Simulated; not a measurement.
# BBe, PBE: a self-consistent calculation at fixed positions

Program: an electronic-structure code (development build), plane waves with its own PAW datasets. The cell is a known structure type with other elements put in, then strained and with its atoms displaced. It was generated, and needn't be a real material.

## Input

Lengths are in Å, energies in eV and positions fractional. Keys for the starting density, mixing and convergence are left out.

```yaml
crystal:
  lattice:
    - [2.454379, 0.012324, 0.022912]
    - [0.012324, 2.443943, 0.005734]
    - [0.022912, 0.005734, 2.360198]
  atoms:
    - { symbol: B, position: [0.558411, 0.394793, 0.469445] }
    - { symbol: Be, position: [0.022066, 0.113155, 0.094351] }
kpoints:
  mp_grid: { grid: [7, 7, 7], shift: [0.5, 0.5, 0.0] }
magnetization:
  spin_polarized: false
scf:
  occupations: { method: fermi_dirac }
  lower_state_search: "off"
hamiltonian:
  pseudopotentials: { kind: paw }
  xc: pbe
basis:
  ecutwfc: 420
```

## Result

- Free energy: -246.2686 eV per cell, -123.1343 eV per atom (its zero depends on the PAW datasets)
- Energy extrapolated to zero smearing: -246.2621 eV per cell
- Valence electrons: 5
- k-points at the start of the run: 172
- Spin: not polarised

Electrons near each atom are the smooth valence density's integral over a sphere (radii in Å: B 1.15, Be 1.31). The spheres may overlap, only waves up to 11 Å⁻¹ are summed, and the values aren't ionic charges.

| Atom | Electrons |
|---|---|
| B 1 | 3.06 |
| Be 2 | 3.15 |

Long-wave Fourier components of the smooth valence density, as its integral over the cell times exp(-iG·r), in electrons:

| h k l | d, Å | Re | Im |
|---|---|---|---|
| 1 0 0 | 2.454 | -0.56 | 0.35 |
| 0 1 0 | 2.444 | -0.49 | -0.95 |
| 0 0 1 | 2.360 | -0.65 | -0.43 |
| 1 1 0 | 1.740 | 0.17 | 0.08 |
| 1 -1 0 | 1.723 | -0.01 | -0.17 |
| 1 0 1 | 1.717 | 0.14 | 0.01 |
| 0 1 1 | 1.702 | -0.02 | 0.21 |
| 0 1 -1 | 1.694 | 0.16 | 0.09 |
| 1 0 -1 | 1.685 | 0.00 | -0.12 |
| 1 1 1 | 1.412 | 0.01 | 0.04 |
| 1 -1 1 | 1.398 | -0.04 | 0.01 |
| 1 1 -1 | 1.390 | -0.04 | 0.02 |
| 1 -1 -1 | 1.385 | 0.03 | -0.10 |
| 2 0 0 | 1.227 | -0.12 | 0.05 |

This state isn't known to be the ground state.
